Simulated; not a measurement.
# CaMn2As2, PBE0: a self-consistent calculation at fixed positions

Program: an electronic-structure code (development build), plane waves with its own PAW datasets. The cell is a known structure type with other elements put in, at an estimated volume. It was generated, and needn't be a real material.

## Input

Lengths are in Å, energies in eV and positions fractional. Keys for the starting density, mixing and convergence are left out.

```yaml
crystal:
  lattice:
    - [2.146505, 3.717856, 0.0]
    - [-2.146505, 3.717856, 0.0]
    - [0.0, 0.0, 7.052803]
  atoms:
    - { symbol: Ca, position: [0.0, 0.0, 0.0] }
    - { symbol: Mn, position: [0.3333, 0.3334, 0.6342], spin: 4.5 }
    - { symbol: Mn, position: [0.6667, 0.6666, 0.3658], spin: 4.5 }
    - { symbol: As, position: [0.3333, 0.3334, 0.2507] }
    - { symbol: As, position: [0.6667, 0.6666, 0.7493] }
kpoints:
  mp_grid: { grid: [5, 5, 3], shift: [0, 0, 0] }
magnetization:
  spin_polarized: true
scf:
  occupations: { method: fermi_dirac }
hamiltonian:
  pseudopotentials: { kind: paw }
  xc: pbe0
basis:
  ecutwfc: 420
```

## Result

- Free energy: -19333.3957 eV per cell, -3866.6791 eV per atom (its zero depends on the PAW datasets)
- Energy extrapolated to zero smearing: -19333.3957 eV per cell
- Valence electrons: 70
- k-points at the start of the run: 24
- Spin: collinear
- Total spin moment of the cell: about 0.0 μB

Electrons near each atom are the smooth valence density's integral over a sphere (radii in Å: Ca 1.40, Mn 1.40, As 1.40). The spheres may overlap, only waves up to 11 Å⁻¹ are summed, and the values aren't ionic charges. The spin moments are the program's own, from other spheres that don't overlap.

| Atom | Electrons | Spin moment, μB |
|---|---|---|
| Ca 1 | 8.39 | 0.00 |
| Mn 2 | 13.97 | -4.36 |
| Mn 3 | 13.97 | 4.36 |
| As 4 | 14.28 | 0.00 |
| As 5 | 14.28 | 0.00 |

Long-wave Fourier components of the smooth valence density, as its integral over the cell times exp(-iG·r), in electrons:

| h k l | d, Å | Re | Im |
|---|---|---|---|
| 0 0 1 | 7.053 | -9.81 | 0.00 |
| 1 0 0 | 3.718 | -16.5 | 0.00 |
| 1 1 0 | 3.718 | -16.5 | 0.00 |
| 0 1 0 | 3.718 | -16.5 | 0.00 |
| 0 0 2 | 3.526 | -18.6 | 0.00 |
| 1 0 1 | 3.289 | 8.64 | 0.00 |
| 1 0 -1 | 3.289 | 17.8 | 0.00 |
| 1 1 1 | 3.289 | 17.8 | 0.00 |
| 1 1 -1 | 3.289 | 8.64 | 0.00 |
| 0 1 1 | 3.289 | 8.66 | 0.00 |
| 0 1 -1 | 3.289 | 17.8 | 0.00 |
| 1 0 2 | 2.558 | -0.98 | 0.00 |
| 1 0 -2 | 2.558 | 30.7 | 0.00 |
| 1 1 2 | 2.558 | 30.7 | 0.00 |

This state isn't known to be the ground state.
